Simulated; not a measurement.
# Ru2F6, r2SCAN: a self-consistent calculation at fixed positions

Program: an electronic-structure code (development build), plane waves with its own PAW datasets. The cell is a known structure type with other elements put in, at an estimated volume. It was generated, and needn't be a real material.

## Input

Lengths are in Å, energies in eV and positions fractional. Keys for the starting density, mixing and convergence are left out.

```yaml
crystal:
  lattice:
    - [0.0, 3.521231, 0.0]
    - [3.521231, 0.0, 0.0]
    - [1.760615, 1.760615, -7.264395]
  atoms:
    - { symbol: Ru, position: [0.11755, 0.11755, 0.7649] }
    - { symbol: Ru, position: [0.88245, 0.88245, 0.2351] }
    - { symbol: F, position: [0.5, 0.0, 0.0] }
    - { symbol: F, position: [0.0, 0.5, 0.0] }
    - { symbol: F, position: [0.75, 0.25, 0.5] }
    - { symbol: F, position: [0.25, 0.75, 0.5] }
    - { symbol: F, position: [0.62872, 0.62872, 0.74256] }
    - { symbol: F, position: [0.37128, 0.37128, 0.25744] }
kpoints:
  mp_grid: { grid: [5, 5, 3], shift: [0.0, 0.0, 0.5] }
magnetization:
  spin_polarized: false
scf:
  occupations: { method: cold, width: 0.06 }
  lower_state_search: "off"
hamiltonian:
  pseudopotentials: { kind: paw }
  xc: r2scan
basis:
  ecutwfc: 500
```

## Result

- Free energy: -16625.7571 eV per cell, -2078.2196 eV per atom (its zero depends on the PAW datasets)
- Energy extrapolated to zero smearing: -16625.7559 eV per cell
- Valence electrons: 74
- k-points at the start of the run: 24
- Spin: not polarised

Electrons near each atom are the smooth valence density's integral over a sphere (radii in Å: Ru 1.40, F 0.96). The spheres may overlap, only waves up to 11 Å⁻¹ are summed, and the values aren't ionic charges.

| Atom | Electrons |
|---|---|
| Ru 1 | 14.08 |
| Ru 2 | 14.08 |
| F 3 | 6.62 |
| F 4 | 6.62 |
| F 5 | 6.57 |
| F 6 | 6.57 |
| F 7 | 6.61 |
| F 8 | 6.61 |

Long-wave Fourier components of the smooth valence density, as its integral over the cell times exp(-iG·r), in electrons:

| h k l | d, Å | Re | Im |
|---|---|---|---|
| 0 0 1 | 7.264 | 1.98 | 0.00 |
| 0 0 2 | 3.632 | -9.28 | 0.00 |
| 0 1 0 | 3.422 | 7.35 | 0.00 |
| 0 1 1 | 3.422 | 7.35 | 0.00 |
| 1 0 0 | 3.422 | 7.35 | 0.00 |
| 1 0 1 | 3.422 | 7.35 | 0.00 |
| 0 1 2 | 2.848 | -2.86 | 0.00 |
| 0 1 -1 | 2.848 | -2.86 | 0.00 |
| 1 0 2 | 2.848 | -2.86 | 0.00 |
| 1 0 -1 | 2.848 | -2.86 | 0.00 |
| 1 1 1 | 2.490 | 6.14 | 0.00 |
| 1 -1 0 | 2.490 | 6.14 | 0.00 |
| 0 0 3 | 2.421 | -3.02 | 0.00 |
| 1 1 0 | 2.355 | 0.97 | 0.00 |

This state isn't known to be the ground state.
